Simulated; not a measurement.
# YRbS2, PBE: a self-consistent calculation at fixed positions

Program: an electronic-structure code (development build), plane waves with its own PAW datasets. The cell is strained, with displaced atoms. It was generated, and needn't be a real material.

## Input

Lengths are in Å, energies in eV and positions fractional. Keys for the starting density, mixing and convergence are left out.

```yaml
crystal:
  lattice:
    - [4.259784, 0.040693, 0.063038]
    - [-2.094651, 3.318369, -0.022407]
    - [-1.999549, 1.112353, 7.166857]
  atoms:
    - { symbol: "Y", position: [0.510318, 0.513102, 0.49947] }
    - { symbol: Rb, position: [0.992323, 0.987002, 0.007073] }
    - { symbol: S, position: [0.229758, 0.752766, 0.700563] }
    - { symbol: S, position: [0.758412, 0.220508, 0.302451] }
kpoints:
  mp_grid: { grid: [5, 6, 3], shift: [0.5, 0.5, 0.5] }
magnetization:
  spin_polarized: false
scf:
  occupations: { method: cold, width: 0.0111 }
  lower_state_search: "off"
hamiltonian:
  pseudopotentials: { kind: paw }
  xc: pbe
basis:
  ecutwfc: 420
```

## Result

- Free energy: -8927.3552 eV per cell, -2231.8388 eV per atom (its zero depends on the PAW datasets)
- Energy extrapolated to zero smearing: -8927.3552 eV per cell
- Valence electrons: 32
- k-points at the start of the run: 45
- Spin: not polarised

Electrons near each atom are the smooth valence density's integral over a sphere (radii in Å: Y 1.40, Rb 1.40, S 1.32). The spheres may overlap, only waves up to 11 Å⁻¹ are summed, and the values aren't ionic charges.

| Atom | Electrons |
|---|---|
| Y 1 | 8.86 |
| Rb 2 | 7.52 |
| S 3 | 5.41 |
| S 4 | 5.45 |

Long-wave Fourier components of the smooth valence density, as the integral over the cell of the density times exp(-iG·r), in electrons:

| h k l | d, Å | Re | Im |
|---|---|---|---|
| 0 0 1 | 7.193 | -5.07 | -0.32 |
| 0 0 2 | 3.596 | 5.71 | -0.30 |
| 1 0 0 | 3.590 | -0.49 | 0.68 |
| 1 -1 -1 | 3.497 | -0.21 | -0.07 |
| 1 0 -1 | 3.404 | 4.34 | -0.27 |
| 1 -1 0 | 3.402 | 4.31 | 0.25 |
| 0 1 0 | 3.296 | -0.36 | 0.91 |
| 0 1 1 | 3.194 | 4.28 | -0.73 |
| 1 0 1 | 3.049 | 14.8 | -0.17 |
| 1 -1 -2 | 2.938 | 13.9 | 0.15 |
| 0 1 -1 | 2.832 | 13.1 | 0.49 |
| 1 -1 1 | 2.777 | 1.25 | -0.52 |
| 1 0 -2 | 2.736 | 1.33 | 0.97 |
| 0 1 2 | 2.647 | 1.10 | 0.48 |

This state isn't known to be the ground state.
